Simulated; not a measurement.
# Tm2Cd4, r2SCAN: a self-consistent calculation at fixed positions

Program: an electronic-structure code (development build), plane waves with its own PAW datasets. The cell matches entry 1524584 of the Crystallography Open Database, at 0.999 times its volume per atom.

## Input

Lengths are in Å, energies in eV and positions fractional. Keys for the starting density, mixing and convergence are left out.

```yaml
crystal:
  lattice:
    - [4.87904318, 0.0, 3.41233081]
    - [-2.43952159, 4.22537137, 0.0]
    - [4.87904318, 0.0, -3.41233081]
  atoms:
    - { symbol: Tm, position: [0.0, 0.0, 0.0], spin: 2.0 }
    - { symbol: Tm, position: [0.5, 0.0, 0.5], spin: 2.0 }
    - { symbol: Cd, position: [0.37665, 0.6667, 0.95665], spin: 0.0 }
    - { symbol: Cd, position: [0.87665, 0.6667, 0.45665], spin: 0.0 }
    - { symbol: Cd, position: [0.12335, 0.3333, 0.54335], spin: 0.0 }
    - { symbol: Cd, position: [0.62335, 0.3333, 0.04335], spin: 0.0 }
kpoints:
  mp_grid: { grid: [4, 4, 4], shift: [0.5, 0.0, 0.5] }
magnetization:
  spin_polarized: true
scf:
  occupations: { method: fermi_dirac }
hamiltonian:
  pseudopotentials: { kind: paw }
  xc: r2scan
basis:
  ecutwfc: 500
```

## Result

- Free energy: -58920.3642 eV per cell, -9820.0607 eV per atom (its zero depends on the PAW datasets)
- Energy extrapolated to zero smearing: -58920.2462 eV per cell
- Valence electrons: 126
- k-points at the start of the run: 32
- Spin: collinear
- Total spin moment of the cell: about 3.2 μB

Electrons near each atom are the smooth valence density's integral over a sphere (radii in Å: Tm 1.40, Cd 1.40). The spheres may overlap, only waves up to 11 Å⁻¹ are summed, and the values aren't ionic charges. The spin moments are the program's own, from other spheres that don't overlap.

| Atom | Electrons | Spin moment, μB |
|---|---|---|
| Tm 1 | 20.75 | 1.55 |
| Tm 2 | 20.75 | 1.55 |
| Cd 3 | 18.87 | 0.00 |
| Cd 4 | 18.87 | 0.00 |
| Cd 5 | 18.87 | 0.00 |
| Cd 6 | 18.87 | 0.00 |

Long-wave Fourier components of the smooth valence density, as the integral over the cell of the density times exp(-iG·r), in electrons:

| h k l | d, Å | Re | Im |
|---|---|---|---|
| 1 0 1 | 4.225 | 4.51 | 0.00 |
| 1 -1 1 | 4.225 | 4.48 | 0.00 |
| 0 1 0 | 4.225 | 4.52 | 0.00 |
| 1 0 -1 | 3.412 | -17.7 | 0.00 |
| 0 0 2 | 2.655 | 71.1 | 0.00 |
| 0 1 -2 | 2.655 | 30.1 | 0.00 |
| 2 0 0 | 2.655 | 30.1 | 0.00 |
| 2 -1 0 | 2.655 | 71.1 | 0.00 |
| 1 1 -1 | 2.655 | 71.1 | 0.00 |
| 1 -1 -1 | 2.655 | 30.1 | 0.00 |
| 2 -1 2 | 2.439 | 72.9 | 0.00 |
| 1 1 1 | 2.439 | 72.9 | 0.00 |
| 1 -2 1 | 2.439 | 72.9 | 0.00 |
| 2 0 2 | 2.113 | 4.87 | 0.00 |

This state isn't known to be the ground state. An open f shell has many self-consistent states, and a run often ends in a higher one.
